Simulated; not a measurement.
# F8H2K4, LDA: a self-consistent calculation at fixed positions

Program: an electronic-structure code (development build), plane waves with its own PAW datasets. The cell is a known structure type with other elements put in, at an estimated volume, with no exact symmetry. It was generated, and needn't be a real material.

## Input

Lengths are in Å, energies in eV and positions fractional. Keys for the starting density, mixing and convergence are left out.

```yaml
crystal:
  lattice:
    - [0.00904818, 6.06728166, -0.05817271]
    - [6.21075558, -3.02445886, -0.034084]
    - [3.38948478, 0.06967336, -7.08159034]
  atoms:
    - { symbol: F, position: [0.29477, 0.64619, 0.619282] }
    - { symbol: F, position: [0.649932, 0.355726, 0.35937] }
    - { symbol: H, position: [0.171655, 0.339447, 0.770157] }
    - { symbol: H, position: [0.822193, 0.620521, 0.216346] }
    - { symbol: F, position: [0.114159, 0.16555, 0.639829] }
    - { symbol: F, position: [0.901814, 0.814741, 0.370253] }
    - { symbol: F, position: [0.407416, 0.30932, 0.901326] }
    - { symbol: F, position: [0.127665, 0.750757, 0.049468] }
    - { symbol: F, position: [0.654851, 0.691257, 0.114157] }
    - { symbol: F, position: [0.889006, 0.239595, 0.977919] }
    - { symbol: K, position: [0.805818, 0.680599, 0.726157] }
    - { symbol: K, position: [0.162121, 0.303147, 0.261316] }
    - { symbol: K, position: [0.544462, 0.020077, 0.783317] }
    - { symbol: K, position: [0.461426, 0.972897, 0.250238] }
kpoints:
  mp_grid: { grid: [4, 3, 3], shift: [0.5, 0.0, 0.5] }
magnetization:
  spin_polarized: false
scf:
  occupations: { method: fermi_dirac }
  lower_state_search: "off"
hamiltonian:
  pseudopotentials: { kind: paw }
  xc: lda
basis:
  ecutwfc: 420
```

## Result

- Free energy: -12365.8401 eV per cell, -883.2743 eV per atom (its zero depends on the PAW datasets)
- Energy extrapolated to zero smearing: -12365.5406 eV per cell
- Valence electrons: 94
- k-points at the start of the run: 18
- Spin: not polarised

Electrons near each atom are the smooth valence density's integral over a sphere (radii in Å: F 0.96, H 0.66, K 1.40). The spheres may overlap, only waves up to 11 Å⁻¹ are summed, and the values aren't ionic charges.

| Atom | Electrons |
|---|---|
| F 1 | 6.52 |
| F 2 | 6.54 |
| H 3 | 0.27 |
| H 4 | 0.37 |
| F 5 | 6.53 |
| F 6 | 6.51 |
| F 7 | 6.53 |
| F 8 | 6.52 |
| F 9 | 6.53 |
| F 10 | 6.51 |
| K 11 | 7.83 |
| K 12 | 7.79 |
| K 13 | 7.78 |
| K 14 | 7.79 |

Long-wave Fourier components of the smooth valence density, as its integral over the cell times exp(-iG·r), in electrons:

| h k l | d, Å | Re | Im |
|---|---|---|---|
| 0 0 1 | 7.046 | 5.77 | -2.21 |
| 0 1 1 | 5.789 | 1.95 | -1.76 |
| 0 1 0 | 5.579 | 1.49 | 0.36 |
| 1 -1 0 | 5.342 | 5.35 | -3.05 |
| 1 0 0 | 5.317 | -1.80 | 0.62 |
| 1 0 1 | 4.799 | 0.62 | 1.29 |
| 1 -1 -1 | 4.722 | -1.34 | 0.46 |
| 1 -1 1 | 3.907 | -8.91 | 0.55 |
| 1 0 -1 | 3.846 | -6.38 | 2.72 |
| 0 1 2 | 3.839 | 10.6 | 2.70 |
| 0 1 -1 | 3.659 | -2.13 | -2.73 |
| 0 0 2 | 3.523 | -11.9 | -0.69 |
| 1 1 1 | 3.418 | -4.62 | -0.36 |
| 1 -2 -1 | 3.403 | -8.48 | -2.98 |

This state isn't known to be the ground state.
